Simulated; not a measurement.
# In5CoHo, PBE +U: a self-consistent calculation at fixed positions

Program: an electronic-structure code (development build), plane waves with its own PAW datasets. The cell is strained, with displaced atoms. It was generated, and needn't be a real material.

## Input

Lengths are in Å, energies in eV and positions fractional. Keys for the starting density, mixing and convergence are left out.

```yaml
crystal:
  lattice:
    - [4.361017, -0.070289, 0.101164]
    - [-0.070289, 4.560322, -0.036729]
    - [0.164884, -0.059863, 7.181017]
  atoms:
    - { symbol: In, position: [0.028553, 0.524666, 0.313483] }
    - { symbol: In, position: [0.496878, 0.012382, 0.298336] }
    - { symbol: In, position: [0.008616, 0.496508, 0.677235] }
    - { symbol: In, position: [0.47568, 0.962611, 0.704723] }
    - { symbol: Co, position: [0.012904, 0.999273, 0.49821], spin: 3.0 }
    - { symbol: In, position: [0.53402, 0.550437, 0.986582] }
    - { symbol: Ho, position: [0.946709, 0.994311, 0.003499], spin: -4.0 }
kpoints:
  mp_grid: { grid: [4, 4, 3], shift: [0.5, 0.0, 0.0] }
magnetization:
  spin_polarized: true
scf:
  occupations: { method: fermi_dirac }
hamiltonian:
  pseudopotentials: { kind: paw }
  xc: pbe
  hubbard:
    projectors: all-electron-ortho-atomic
    sites:
      - { species: Co, l: d, u_eff: 1.46 }
      - { species: Ho, l: f, u_eff: 2.1 }
basis:
  ecutwfc: 420
```

## Result

- Free energy: -44433.2472 eV per cell, -6347.6067 eV per atom (its zero depends on the PAW datasets)
- Energy extrapolated to zero smearing: -44433.1811 eV per cell
- Valence electrons: 103
- k-points at the start of the run: 24
- Spin: collinear
- Total spin moment of the cell: about -3.6 μB

Electrons near each atom are the smooth valence density's integral over a sphere (radii in Å: In 1.40, Co 1.39, Ho 1.40). The spheres may overlap, only waves up to 11 Å⁻¹ are summed, and the values aren't ionic charges. The spin moments are the program's own, from other spheres that don't overlap.

| Atom | Electrons | Spin moment, μB |
|---|---|---|
| In 1 | 11.66 | 0.00 |
| In 2 | 11.68 | 0.00 |
| In 3 | 11.68 | 0.00 |
| In 4 | 11.68 | 0.00 |
| Co 5 | 16.91 | 0.03 |
| In 6 | 11.67 | 0.00 |
| Ho 7 | 19.09 | -3.59 |

Long-wave Fourier components of the smooth valence density, as its integral over the cell times exp(-iG·r), in electrons:

| h k l | d, Å | Re | Im |
|---|---|---|---|
| 0 0 1 | 7.175 | -1.77 | 0.15 |
| 0 1 0 | 4.558 | 22.2 | 6.66 |
| 1 0 0 | 4.356 | 20.7 | 2.42 |
| 0 1 -1 | 3.874 | -3.39 | 3.80 |
| 0 1 1 | 3.821 | -6.29 | 1.22 |
| 1 0 1 | 3.801 | -10.4 | 8.23 |
| 1 0 -1 | 3.650 | -10.3 | 10.5 |
| 0 0 2 | 3.587 | 11.6 | 0.70 |
| 1 -1 0 | 3.199 | 2.57 | 4.52 |
| 1 1 0 | 3.102 | 2.23 | 0.42 |
| 1 -1 1 | 2.971 | 16.6 | 5.91 |
| 1 -1 -1 | 2.875 | 19.1 | 5.09 |
| 1 1 1 | 2.870 | 21.4 | 2.06 |
| 0 1 -2 | 2.840 | 16.1 | 1.63 |

This state isn't known to be the ground state. An open f shell has many self-consistent states, and a run often ends in a higher one.
